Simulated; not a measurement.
# CsZn4P3, r2SCAN with spin-orbit coupling: a self-consistent calculation at fixed positions

Program: an electronic-structure code (development build), plane waves with its own PAW datasets. The cell is a known structure type with other elements put in, then strained and with its atoms displaced. It was generated, and needn't be a real material.

## Input

Lengths are in Å, energies in eV and positions fractional. Keys for the starting density, mixing and convergence are left out.

```yaml
crystal:
  lattice:
    - [4.021984, -0.023338, 0.002411]
    - [-0.023338, 4.014357, 0.003574]
    - [0.00598, 0.008866, 9.895397]
  atoms:
    - { symbol: Cs, position: [0.998037, 0.981295, 0.501392] }
    - { symbol: Zn, position: [0.007706, 0.504081, 0.165697] }
    - { symbol: Zn, position: [0.493198, 0.023036, 0.145658] }
    - { symbol: Zn, position: [0.997842, 0.475872, 0.845533] }
    - { symbol: Zn, position: [0.508251, 0.002418, 0.844386] }
    - { symbol: P, position: [0.487796, 0.490002, 0.284032] }
    - { symbol: P, position: [0.488621, 0.513521, 0.715291] }
    - { symbol: P, position: [0.995505, 0.003601, 0.001034] }
kpoints:
  mp_grid: { grid: [5, 5, 2], shift: [0.5, 0.0, 0.0] }
magnetization:
  noncollinear: true
  spin_orbit: true
scf:
  occupations: { method: gaussian, width: 0.0246 }
hamiltonian:
  pseudopotentials: { kind: paw_fr }
  xc: r2scan
basis:
  ecutwfc: 500
```

## Result

- Free energy: -21246.6917 eV per cell, -2655.8365 eV per atom (its zero depends on the PAW datasets)
- Energy extrapolated to zero smearing: -21246.6917 eV per cell
- Valence electrons: 72
- k-points at the start of the run: 26
- Spin: spinor wavefunctions, with every site's spin moment under 0.01 μB

Electrons near each atom are the smooth valence density's integral over a sphere (radii in Å: Cs 1.40, Zn 1.40, P 1.39). The spheres may overlap, only waves up to 11 Å⁻¹ are summed, and the values aren't ionic charges.

| Atom | Electrons |
|---|---|
| Cs 1 | 6.69 |
| Zn 2 | 11.45 |
| Zn 3 | 11.41 |
| Zn 4 | 11.39 |
| Zn 5 | 11.41 |
| P 6 | 4.69 |
| P 7 | 4.65 |
| P 8 | 4.80 |

Long-wave Fourier components of the smooth valence density, as its integral over the cell times exp(-iG·r), in electrons:

| h k l | d, Å | Re | Im |
|---|---|---|---|
| 0 0 1 | 9.895 | 20.4 | 0.02 |
| 0 0 2 | 4.948 | -12.5 | 0.04 |
| 1 0 0 | 4.022 | 1.63 | -0.55 |
| 0 1 0 | 4.014 | 1.60 | -2.20 |
| 1 0 1 | 3.727 | -2.59 | -0.66 |
| 1 0 -1 | 3.724 | -0.12 | 0.63 |
| 0 1 1 | 3.722 | 0.52 | -1.28 |
| 0 1 -1 | 3.717 | 0.48 | -3.03 |
| 0 0 3 | 3.299 | -33.0 | 0.34 |
| 1 0 2 | 3.123 | 5.70 | 1.28 |
| 0 1 2 | 3.120 | 11.1 | 0.27 |
| 1 0 -2 | 3.119 | 8.16 | -0.35 |
| 0 1 -2 | 3.115 | 10.2 | 1.77 |
| 1 -1 0 | 2.858 | -25.0 | 0.19 |

This state isn't known to be the ground state.
